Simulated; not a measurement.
# Al8Ti8Cu16, PBE: a self-consistent calculation at fixed positions

Program: an electronic-structure code (development build), plane waves with its own PAW datasets. The cell is strained, with displaced atoms. It was generated, and needn't be a real material.

## Input

Lengths are in Å, energies in eV and positions fractional. Keys for the starting density, mixing and convergence are left out.

```yaml
crystal:
  lattice:
    - [-3.135568, 6.154944, 3.101267]
    - [6.082409, -0.021103, 6.056013]
    - [6.109867, 6.09859, -0.048562]
  atoms:
    - { symbol: Al, position: [0.01212, 0.992107, 0.999163] }
    - { symbol: Al, position: [0.991078, 0.989633, 0.502053] }
    - { symbol: Al, position: [0.986733, 0.485455, 0.99201] }
    - { symbol: Al, position: [0.993395, 0.492387, 0.515673] }
    - { symbol: Al, position: [0.491658, 0.761832, 0.002826] }
    - { symbol: Al, position: [0.48976, 0.721338, 0.503424] }
    - { symbol: Al, position: [0.483787, 0.242539, 0.970769] }
    - { symbol: Al, position: [0.514743, 0.235999, 0.502541] }
    - { symbol: Ti, position: [0.262017, 0.385405, 0.228763] }
    - { symbol: Ti, position: [0.266204, 0.376267, 0.744471] }
    - { symbol: Ti, position: [0.261621, 0.869768, 0.246188] }
    - { symbol: Ti, position: [0.245033, 0.861105, 0.774108] }
    - { symbol: Ti, position: [0.745527, 0.11816, 0.271976] }
    - { symbol: Ti, position: [0.762722, 0.120499, 0.742164] }
    - { symbol: Ti, position: [0.736828, 0.61754, 0.251604] }
    - { symbol: Ti, position: [0.754894, 0.664676, 0.71487] }
    - { symbol: Cu, position: [0.108739, 0.167515, 0.139737] }
    - { symbol: Cu, position: [0.13614, 0.187285, 0.64033] }
    - { symbol: Cu, position: [0.113585, 0.667284, 0.133286] }
    - { symbol: Cu, position: [0.134189, 0.692793, 0.609925] }
    - { symbol: Cu, position: [0.628348, 0.949894, 0.11614] }
    - { symbol: Cu, position: [0.628926, 0.946783, 0.613165] }
    - { symbol: Cu, position: [0.622617, 0.385567, 0.156243] }
    - { symbol: Cu, position: [0.624555, 0.410559, 0.630567] }
    - { symbol: Cu, position: [0.360982, 0.570357, 0.369853] }
    - { symbol: Cu, position: [0.392705, 0.581502, 0.867861] }
    - { symbol: Cu, position: [0.348787, 0.042119, 0.400022] }
    - { symbol: Cu, position: [0.375801, 0.043297, 0.863435] }
    - { symbol: Cu, position: [0.840408, 0.313211, 0.374931] }
    - { symbol: Cu, position: [0.880702, 0.310748, 0.856499] }
    - { symbol: Cu, position: [0.880612, 0.786747, 0.36946] }
    - { symbol: Cu, position: [0.888415, 0.838215, 0.846089] }
kpoints:
  mp_grid: { grid: [3, 3, 3], shift: [0.5, 0.5, 0.0] }
magnetization:
  spin_polarized: false
scf:
  occupations: { method: fermi_dirac }
  lower_state_search: "off"
hamiltonian:
  pseudopotentials: { kind: paw }
  xc: pbe
basis:
  ecutwfc: 420
```

## Result

- Free energy: -130306.9172 eV per cell, -4072.0912 eV per atom (its zero depends on the PAW datasets)
- Energy extrapolated to zero smearing: -130306.6683 eV per cell
- Valence electrons: 424
- k-points at the start of the run: 14
- Spin: not polarised

Electrons near each atom are the smooth valence density's integral over a sphere (radii in Å: Al 1.40, Ti 1.40, Cu 1.40). The spheres may overlap, only waves up to 11 Å⁻¹ are summed, and the values aren't ionic charges.

| Atom | Electrons |
|---|---|
| Al 1 | 2.26 |
| Al 2 | 2.31 |
| Al 3 | 2.09 |
| Al 4 | 2.26 |
| Al 5 | 2.28 |
| Al 6 | 2.20 |
| Al 7 | 2.18 |
| Al 8 | 2.42 |
| Ti 9 | 10.79 |
| Ti 10 | 10.92 |
| Ti 11 | 10.95 |
| Ti 12 | 11.01 |
| Ti 13 | 11.00 |
| Ti 14 | 11.04 |
| Ti 15 | 10.84 |
| Ti 16 | 10.89 |
| Cu 17 | 18.69 |
| Cu 18 | 18.68 |
| Cu 19 | 18.70 |
| Cu 20 | 18.72 |
| Cu 21 | 18.67 |
| Cu 22 | 18.87 |
| Cu 23 | 18.74 |
| Cu 24 | 18.83 |
| Cu 25 | 18.79 |
| Cu 26 | 18.71 |
| Cu 27 | 18.59 |
| Cu 28 | 18.89 |
| Cu 29 | 18.81 |
| Cu 30 | 18.64 |
| Cu 31 | 18.74 |
| Cu 32 | 18.78 |

Long-wave Fourier components of the smooth valence density, as the integral over the cell of the density times exp(-iG·r), in electrons:

| h k l | d, Å | Re | Im |
|---|---|---|---|
| 0 1 1 | 7.345 | 4.14 | 7.74 |
| 0 1 0 | 7.341 | 9.52 | -0.04 |
| 1 0 0 | 7.161 | -0.67 | 0.05 |
| 0 0 1 | 7.090 | -12.4 | 2.97 |
| 1 0 1 | 6.132 | 4.21 | -5.01 |
| 1 -1 0 | 5.638 | -13.2 | -3.17 |
| 1 1 1 | 5.604 | 4.03 | -5.12 |
| 1 -1 -1 | 4.755 | 7.16 | 3.02 |
| 1 1 0 | 4.732 | 14.9 | 6.86 |
| 1 0 -1 | 4.378 | -1.10 | -4.65 |
| 0 2 1 | 4.292 | -2.76 | 0.96 |
| 0 1 2 | 4.142 | -3.56 | 8.55 |
| 0 1 -1 | 4.139 | 4.82 | -12.2 |
| 1 -1 1 | 4.136 | -5.82 | 18.0 |

This state isn't known to be the ground state.
